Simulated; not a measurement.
# Ti10Sb4Co2, PBE: a self-consistent calculation at fixed positions

Program: an electronic-structure code (development build), plane waves with its own PAW datasets. The cell is a known structure type with other elements put in, then strained and with its atoms displaced. It was generated, and needn't be a real material.

## Input

Lengths are in Å, energies in eV and positions fractional. Keys for the starting density, mixing and convergence are left out.

```yaml
crystal:
  lattice:
    - [-0.006491, 0.023766, 5.265321]
    - [5.153155, -5.21211, 2.602356]
    - [5.164488, 5.216952, -2.615359]
  atoms:
    - { symbol: Ti, position: [0.767788, 0.48886, 0.509766] }
    - { symbol: Ti, position: [0.260596, 0.4915, 0.518033] }
    - { symbol: Sb, position: [0.667229, 0.492063, 0.814211] }
    - { symbol: Sb, position: [0.140945, 0.172294, 0.505176] }
    - { symbol: Sb, position: [0.378113, 0.532183, 0.193947] }
    - { symbol: Sb, position: [0.841618, 0.814733, 0.510745] }
    - { symbol: Ti, position: [0.20903, 0.846972, 0.309844] }
    - { symbol: Ti, position: [0.097256, 0.717147, 0.842497] }
    - { symbol: Ti, position: [0.809081, 0.11651, 0.71879] }
    - { symbol: Ti, position: [0.937489, 0.299825, 0.135433] }
    - { symbol: Ti, position: [0.305878, 0.296659, 0.855115] }
    - { symbol: Ti, position: [0.427174, 0.841711, 0.719777] }
    - { symbol: Ti, position: [0.751099, 0.680244, 0.173238] }
    - { symbol: Ti, position: [0.516672, 0.141837, 0.273709] }
    - { symbol: Co, position: [0.289092, 0.984253, 0.03276] }
    - { symbol: Co, position: [0.716075, 0.004691, 0.989022] }
kpoints:
  mp_grid: { grid: [4, 3, 3], shift: [0.0, 0.5, 0.0] }
magnetization:
  spin_polarized: false
scf:
  occupations: { method: fermi_dirac }
  lower_state_search: "off"
hamiltonian:
  pseudopotentials: { kind: paw }
  xc: pbe
basis:
  ecutwfc: 420
```

## Result

- Free energy: -61191.3240 eV per cell, -3824.4578 eV per atom (its zero depends on the PAW datasets)
- Energy extrapolated to zero smearing: -61190.9758 eV per cell
- Valence electrons: 214
- k-points at the start of the run: 19
- Spin: not polarised

Electrons near each atom are the smooth valence density's integral over a sphere (radii in Å: Ti 1.40, Sb 1.40, Co 1.39). The spheres may overlap, only waves up to 11 Å⁻¹ are summed, and the values aren't ionic charges.

| Atom | Electrons |
|---|---|
| Ti 1 | 11.28 |
| Ti 2 | 11.16 |
| Sb 3 | 13.50 |
| Sb 4 | 13.43 |
| Sb 5 | 13.50 |
| Sb 6 | 13.52 |
| Ti 7 | 10.94 |
| Ti 8 | 10.92 |
| Ti 9 | 10.83 |
| Ti 10 | 10.82 |
| Ti 11 | 10.81 |
| Ti 12 | 10.91 |
| Ti 13 | 10.93 |
| Ti 14 | 10.86 |
| Co 15 | 16.73 |
| Co 16 | 16.61 |

Long-wave Fourier components of the smooth valence density, as its integral over the cell times exp(-iG·r), in electrons:

| h k l | d, Å | Re | Im |
|---|---|---|---|
| 0 0 1 | 7.346 | 8.17 | 1.17 |
| 0 1 0 | 7.339 | 9.03 | 4.37 |
| 0 1 -1 | 5.226 | 16.8 | -2.18 |
| 0 1 1 | 5.159 | 19.7 | -2.34 |
| 1 0 0 | 4.720 | -5.58 | -1.94 |
| 1 0 -1 | 4.694 | -6.44 | -1.64 |
| 1 1 -1 | 4.685 | 4.79 | -3.72 |
| 1 1 0 | 4.685 | -0.58 | -4.26 |
| 0 0 2 | 3.673 | 7.23 | -5.41 |
| 0 2 0 | 3.670 | 16.8 | -1.38 |
| 1 -1 0 | 3.506 | 4.82 | -3.54 |
| 1 0 1 | 3.503 | -23.3 | 3.98 |
| 1 -1 -1 | 3.485 | -12.3 | -0.70 |
| 1 1 -2 | 3.479 | -6.21 | -3.52 |

This state isn't known to be the ground state.
